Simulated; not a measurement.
# Ho2Se6Mn2, a composed functional: a self-consistent calculation at fixed positions

Program: an electronic-structure code (development build), plane waves with its own PAW datasets. The cell is a known structure type with other elements put in, at an estimated volume. It was generated, and needn't be a real material.

## Input

Lengths are in Å, energies in eV and positions fractional. Keys for the starting density, mixing and convergence are left out.

```yaml
crystal:
  lattice:
    - [3.987261, 0.0, 0.0]
    - [1.99363, -6.329024, 0.0]
    - [0.0, 0.0, -9.188883]
  atoms:
    - { symbol: Ho, position: [0.74907, 0.50186, 0.75] }
    - { symbol: Ho, position: [0.25093, 0.49814, 0.25] }
    - { symbol: Se, position: [0.08274, 0.83452, 0.75] }
    - { symbol: Se, position: [0.91726, 0.16548, 0.25] }
    - { symbol: Mn, position: [0.0, 0.0, 0.0] }
    - { symbol: Mn, position: [0.0, 0.0, 0.5] }
    - { symbol: Se, position: [0.35502, 0.28996, 0.94136] }
    - { symbol: Se, position: [0.64498, 0.71004, 0.44136] }
    - { symbol: Se, position: [0.64498, 0.71004, 0.05864] }
    - { symbol: Se, position: [0.35502, 0.28996, 0.55864] }
kpoints:
  mp_grid: { grid: [5, 3, 2], shift: [0.5, 0.5, 0.0] }
magnetization:
  spin_polarized: false
scf:
  occupations: { method: gaussian, width: 0.176 }
  lower_state_search: standard
hamiltonian:
  pseudopotentials: { kind: paw }
  xc: { exchange: r2scan, correlation: pbe }
total_charge: -1
basis:
  ecutwfc: 500
```

## Result

- Free energy: -63323.0946 eV per cell, -6332.3095 eV per atom (its zero depends on the PAW datasets)
- Energy extrapolated to zero smearing: -63322.7607 eV per cell
- Valence electrons: 169
- k-points at the start of the run: 16
- Spin: not polarised

Electrons near each atom are the smooth valence density's integral over a sphere (radii in Å: Ho 1.40, Se 1.40, Mn 1.40). The spheres may overlap, only waves up to 11 Å⁻¹ are summed, and the values aren't ionic charges.

| Atom | Electrons |
|---|---|
| Ho 1 | 18.81 |
| Ho 2 | 18.81 |
| Se 3 | 15.18 |
| Se 4 | 15.18 |
| Mn 5 | 14.10 |
| Mn 6 | 14.10 |
| Se 7 | 15.09 |
| Se 8 | 15.09 |
| Se 9 | 15.09 |
| Se 10 | 15.09 |

Long-wave Fourier components of the smooth valence density, as its integral over the cell times exp(-iG·r), in electrons:

| h k l | d, Å | Re | Im |
|---|---|---|---|
| 0 1 0 | 6.329 | -9.49 | 0.00 |
| 0 1 1 | 5.212 | -5.04 | 0.00 |
| 0 1 -1 | 5.212 | 5.04 | 0.00 |
| 0 0 2 | 4.594 | 4.37 | 0.00 |
| 1 0 0 | 3.803 | 14.1 | 0.00 |
| 1 1 0 | 3.803 | 14.1 | 0.00 |
| 0 1 2 | 3.718 | 32.1 | 0.00 |
| 0 1 -2 | 3.718 | 32.1 | 0.00 |
| 1 0 1 | 3.514 | -4.06 | 0.00 |
| 1 0 -1 | 3.514 | 4.06 | 0.00 |
| 1 1 1 | 3.514 | 4.06 | 0.00 |
| 1 1 -1 | 3.514 | -4.06 | 0.00 |
| 0 2 0 | 3.164 | -1.26 | 0.00 |
| 0 2 1 | 2.992 | -25.8 | 0.00 |

This state isn't known to be the ground state.
